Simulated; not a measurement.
# O, a composed functional: a self-consistent calculation at fixed positions

Program: an electronic-structure code (development build), plane waves with its own PAW datasets. The system is an isolated atom, molecule or cluster in a periodic box.

## Input

Lengths are in Å, energies in eV and positions fractional. Keys for the starting density, mixing and convergence are left out.

```yaml
crystal:
  lattice:
    - [8.912206, 0.0, 0.0]
    - [0.0, 11.641246, 0.0]
    - [0.0, 0.0, 9.712306]
  atoms:
    - { symbol: O, position: [0.218961, 0.101355, 0.06938] }
kpoints:
  mp_grid: { grid: [1, 1, 1], shift: [0.0, 0.0, 0.0] }
magnetization:
  spin_polarized: false
scf:
  occupations: { method: fermi_dirac }
  lower_state_search: "off"
hamiltonian:
  pseudopotentials: { kind: paw }
  xc: { exchange: r2scan, correlation: pbe }
basis:
  ecutwfc: 500
```

## Result

- Free energy: -560.3971 eV per cell, -560.3971 eV per atom (its zero depends on the PAW datasets)
- Energy extrapolated to zero smearing: -560.2062 eV per cell
- Valence electrons: 6
- k-points at the start of the run: 1
- Spin: not polarised

Electrons near each atom are the smooth valence density's integral over a sphere (radii in Å: O 0.95). The spheres may overlap, only waves up to 11 Å⁻¹ are summed, and the values aren't ionic charges.

| Atom | Electrons |
|---|---|
| O 1 | 5.03 |

Long-wave Fourier components of the smooth valence density, as its integral over the cell times exp(-iG·r), in electrons:

| h k l | d, Å | Re | Im |
|---|---|---|---|
| 0 1 0 | 11.641 | 4.70 | -3.48 |
| 0 0 1 | 9.712 | 5.24 | -2.44 |
| 1 0 0 | 8.912 | 1.11 | -5.63 |
| 0 1 1 | 7.458 | 2.69 | -4.95 |
| 0 1 -1 | 7.458 | 5.53 | -1.13 |
| 1 1 0 | 7.077 | -2.39 | -5.06 |
| 1 -1 0 | 7.077 | 4.14 | -3.77 |
| 1 0 1 | 6.567 | -1.32 | -5.38 |
| 1 0 -1 | 6.567 | 3.27 | -4.47 |
| 0 2 0 | 5.821 | 1.59 | -5.19 |
| 1 1 1 | 5.719 | -4.16 | -3.45 |
| 1 1 -1 | 5.719 | -0.03 | -5.40 |
| 1 -1 1 | 5.719 | 2.08 | -4.99 |
| 1 -1 -1 | 5.719 | 5.16 | -1.61 |

This state isn't known to be the ground state.
